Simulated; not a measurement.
# O6K4C2, r2SCAN: a self-consistent calculation at fixed positions

Program: an electronic-structure code (development build), plane waves with its own PAW datasets. The cell matches entry 2107219 of the Crystallography Open Database, at 1.031 times its volume per atom.

## Input

Lengths are in Å, energies in eV and positions fractional. Keys for the starting density, mixing and convergence are left out.

```yaml
crystal:
  lattice:
    - [5.732602, 0.0, 0.0]
    - [2.866301, -5.010344, 0.0]
    - [0.839394, 0.0, -7.039362]
  atoms:
    - { symbol: O, position: [0.202, 0.596, 0.25] }
    - { symbol: O, position: [0.798, 0.404, 0.75] }
    - { symbol: K, position: [0.332, 0.336, 0.75] }
    - { symbol: K, position: [0.668, 0.664, 0.25] }
    - { symbol: O, position: [0.573, 0.21, 0.293] }
    - { symbol: O, position: [0.217, 0.21, 0.207] }
    - { symbol: O, position: [0.427, 0.79, 0.707] }
    - { symbol: O, position: [0.783, 0.79, 0.793] }
    - { symbol: K, position: [0.0, 0.0, 0.5] }
    - { symbol: K, position: [0.0, 0.0, 0.0] }
    - { symbol: C, position: [0.333, 0.334, 0.25] }
    - { symbol: C, position: [0.667, 0.666, 0.75] }
kpoints:
  mp_grid: { grid: [4, 4, 3], shift: [0.0, 0.0, 0.5] }
magnetization:
  spin_polarized: false
scf:
  occupations: { method: gaussian, width: 0.1372 }
  lower_state_search: "off"
hamiltonian:
  pseudopotentials: { kind: paw }
  xc: r2scan
basis:
  ecutwfc: 500
```

## Result

- Free energy: -10091.8634 eV per cell, -840.9886 eV per atom (its zero depends on the PAW datasets)
- Energy extrapolated to zero smearing: -10091.8634 eV per cell
- Valence electrons: 80
- k-points at the start of the run: 17
- Spin: not polarised

Electrons near each atom are the smooth valence density's integral over a sphere (radii in Å: O 0.95, K 1.40, C 1.06). The spheres may overlap, only waves up to 11 Å⁻¹ are summed, and the values aren't ionic charges.

| Atom | Electrons |
|---|---|
| O 1 | 5.94 |
| O 2 | 5.94 |
| K 3 | 7.82 |
| K 4 | 7.82 |
| O 5 | 6.01 |
| O 6 | 6.01 |
| O 7 | 6.01 |
| O 8 | 6.01 |
| K 9 | 7.86 |
| K 10 | 7.86 |
| C 11 | 6.07 |
| C 12 | 6.07 |

Long-wave Fourier components of the smooth valence density, as its integral over the cell times exp(-iG·r), in electrons:

| h k l | d, Å | Re | Im |
|---|---|---|---|
| 0 1 0 | 5.010 | 0.25 | 0.00 |
| 1 0 0 | 4.949 | -0.17 | 0.00 |
| 1 1 0 | 4.949 | -0.17 | 0.00 |
| 1 0 1 | 4.261 | -5.91 | 0.00 |
| 1 1 1 | 4.261 | 5.91 | 0.00 |
| 0 1 1 | 4.082 | -7.31 | 0.00 |
| 0 1 -1 | 4.082 | 7.31 | 0.00 |
| 1 0 -1 | 3.866 | 12.1 | 0.00 |
| 1 1 -1 | 3.866 | -12.1 | 0.00 |
| 0 0 2 | 3.520 | -31.9 | 0.00 |
| 1 0 2 | 3.019 | 13.1 | 0.00 |
| 1 1 2 | 3.019 | 13.1 | 0.00 |
| 1 2 0 | 2.881 | 19.0 | 0.00 |
| 1 -1 0 | 2.881 | 19.0 | 0.00 |

This state isn't known to be the ground state.
